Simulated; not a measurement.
# Ag6Se8Ge2, r2SCAN: a self-consistent calculation at fixed positions

Program: an electronic-structure code (development build), plane waves with its own PAW datasets. The cell is a known structure type with other elements put in, at an estimated volume. It was generated, and needn't be a real material.

## Input

Lengths are in Å, energies in eV and positions fractional. Keys for the starting density, mixing and convergence are left out.

```yaml
crystal:
  lattice:
    - [7.948271, 0.0, 0.0]
    - [0.0, 7.128186, 0.0]
    - [0.0, 0.0, 6.762319]
  atoms:
    - { symbol: Ag, position: [0.0, 0.645, 0.1202] }
    - { symbol: Ag, position: [0.5, 0.355, 0.6202] }
    - { symbol: Se, position: [0.0, 0.3068, 0.2818] }
    - { symbol: Se, position: [0.5, 0.6932, 0.7818] }
    - { symbol: Se, position: [0.0, 0.5781, 0.7234] }
    - { symbol: Se, position: [0.5, 0.4219, 0.2234] }
    - { symbol: Se, position: [0.7193, 0.8426, 0.1926] }
    - { symbol: Se, position: [0.7807, 0.1574, 0.6926] }
    - { symbol: Se, position: [0.2807, 0.8426, 0.1926] }
    - { symbol: Se, position: [0.2193, 0.1574, 0.6926] }
    - { symbol: Ag, position: [0.72864, 0.20168, 0.07035] }
    - { symbol: Ag, position: [0.77136, 0.79832, 0.57035] }
    - { symbol: Ag, position: [0.27136, 0.20168, 0.07035] }
    - { symbol: Ag, position: [0.22864, 0.79832, 0.57035] }
    - { symbol: Ge, position: [0.0, 0.3052, 0.5958] }
    - { symbol: Ge, position: [0.5, 0.6948, 0.0958] }
kpoints:
  mp_grid: { grid: [3, 3, 3], shift: [0.0, 0.0, 0.0] }
magnetization:
  spin_polarized: false
scf:
  occupations: { method: gaussian, width: 0.1348 }
  lower_state_search: "off"
hamiltonian:
  pseudopotentials: { kind: paw }
  xc: r2scan
basis:
  ecutwfc: 500
```

## Result

- Free energy: -98053.9593 eV per cell, -6128.3725 eV per atom (its zero depends on the PAW datasets)
- Energy extrapolated to zero smearing: -98053.9007 eV per cell
- Valence electrons: 270
- k-points at the start of the run: 8
- Spin: not polarised

Electrons near each atom are the smooth valence density's integral over a sphere (radii in Å: Ag 1.40, Se 1.40, Ge 1.40). The spheres may overlap, only waves up to 11 Å⁻¹ are summed, and the values aren't ionic charges.

| Atom | Electrons |
|---|---|
| Ag 1 | 17.99 |
| Ag 2 | 17.99 |
| Se 3 | 15.30 |
| Se 4 | 15.30 |
| Se 5 | 15.31 |
| Se 6 | 15.31 |
| Se 7 | 15.29 |
| Se 8 | 15.29 |
| Se 9 | 15.29 |
| Se 10 | 15.29 |
| Ag 11 | 18.02 |
| Ag 12 | 18.02 |
| Ag 13 | 18.02 |
| Ag 14 | 18.02 |
| Ge 15 | 14.17 |
| Ge 16 | 14.17 |

Long-wave Fourier components of the smooth valence density, as its integral over the cell times exp(-iG·r), in electrons:

| h k l | d, Å | Re | Im |
|---|---|---|---|
| 0 1 0 | 7.128 | -13.2 | 0.00 |
| 1 1 0 | 5.307 | 0.00 | -10.2 |
| 1 -1 0 | 5.307 | 0.00 | 10.2 |
| 1 0 1 | 5.151 | -17.6 | 4.99 |
| 1 0 -1 | 5.151 | -17.6 | -4.99 |
| 0 1 1 | 4.906 | 8.64 | 0.38 |
| 0 1 -1 | 4.906 | -8.64 | 0.38 |
| 1 1 1 | 4.175 | -5.76 | 1.03 |
| 1 1 -1 | 4.175 | -5.76 | -1.03 |
| 1 -1 1 | 4.175 | -5.76 | 1.03 |
| 1 -1 -1 | 4.175 | -5.76 | -1.03 |
| 2 0 0 | 3.974 | -2.07 | 0.00 |
| 0 2 0 | 3.564 | -93.1 | 0.00 |
| 2 1 0 | 3.471 | -93.4 | 0.00 |

This state isn't known to be the ground state.
